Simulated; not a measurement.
# Cl10Cd2, r2SCAN with spin-orbit coupling: a self-consistent calculation at fixed positions

Program: an electronic-structure code (development build), plane waves with its own PAW datasets. The cell is a known structure type with other elements put in, then strained and with its atoms displaced. It was generated, and needn't be a real material.

## Input

Lengths are in Å, energies in eV and positions fractional. Keys for the starting density, mixing and convergence are left out.

```yaml
crystal:
  lattice:
    - [4.042071, 5.68752, -0.015993]
    - [3.938828, -5.615023, 0.046138]
    - [2.192601, 0.064314, -8.040222]
  atoms:
    - { symbol: Cl, position: [0.287021, 0.712533, 0.752452] }
    - { symbol: Cl, position: [0.712498, 0.282819, 0.246707] }
    - { symbol: Cl, position: [0.369458, 0.250175, 0.651939] }
    - { symbol: Cl, position: [0.746797, 0.617689, 0.844007] }
    - { symbol: Cl, position: [0.625165, 0.738242, 0.341597] }
    - { symbol: Cl, position: [0.25282, 0.366674, 0.165835] }
    - { symbol: Cl, position: [0.119723, 0.858827, 0.435311] }
    - { symbol: Cl, position: [0.128984, 0.865052, 0.058594] }
    - { symbol: Cl, position: [0.879096, 0.125287, 0.562153] }
    - { symbol: Cl, position: [0.873751, 0.118245, 0.946271] }
    - { symbol: Cd, position: [0.073616, 0.939023, 0.748723] }
    - { symbol: Cd, position: [0.914082, 0.063586, 0.263231] }
kpoints:
  mp_grid: { grid: [3, 3, 3], shift: [0.5, 0.5, 0.5] }
magnetization:
  noncollinear: true
  spin_orbit: true
scf:
  occupations: { method: fermi_dirac }
hamiltonian:
  pseudopotentials: { kind: paw_fr }
  xc: r2scan
basis:
  ecutwfc: 500
```

## Result

- Free energy: -27353.2400 eV per cell, -2279.4367 eV per atom (its zero depends on the PAW datasets)
- Energy extrapolated to zero smearing: -27352.8187 eV per cell
- Valence electrons: 110
- k-points at the start of the run: 14
- Spin: spinor wavefunctions, with every site's spin moment under 0.01 μB

Electrons near each atom are the smooth valence density's integral over a sphere (radii in Å: Cl 1.28, Cd 1.40). The spheres may overlap, only waves up to 11 Å⁻¹ are summed, and the values aren't ionic charges.

| Atom | Electrons |
|---|---|
| Cl 1 | 5.98 |
| Cl 2 | 6.03 |
| Cl 3 | 6.07 |
| Cl 4 | 6.01 |
| Cl 5 | 6.06 |
| Cl 6 | 6.01 |
| Cl 7 | 6.01 |
| Cl 8 | 6.00 |
| Cl 9 | 6.07 |
| Cl 10 | 6.03 |
| Cd 11 | 18.74 |
| Cd 12 | 18.78 |

Long-wave Fourier components of the smooth valence density, as its integral over the cell times exp(-iG·r), in electrons:

| h k l | d, Å | Re | Im |
|---|---|---|---|
| 0 0 1 | 8.048 | -1.65 | -0.56 |
| 1 0 0 | 6.411 | 37.0 | 1.04 |
| 0 1 0 | 6.324 | 37.8 | 0.08 |
| 1 0 1 | 5.665 | 21.7 | 0.54 |
| 1 -1 0 | 5.650 | 27.8 | 0.64 |
| 0 1 1 | 5.562 | -20.7 | 1.00 |
| 1 -1 1 | 4.649 | 23.7 | -0.06 |
| 1 -1 -1 | 4.601 | -26.6 | -2.26 |
| 1 0 -1 | 4.547 | -15.4 | -0.92 |
| 0 1 -1 | 4.538 | 9.92 | 0.40 |
| 0 0 2 | 4.024 | -34.2 | 2.28 |
| 1 1 1 | 3.891 | 2.99 | -0.35 |
| 1 1 0 | 3.853 | 44.4 | 1.27 |
| 1 0 2 | 3.810 | -27.6 | 1.47 |

A later search on this cell and these settings reached a lower state, so the state above isn't the ground state.
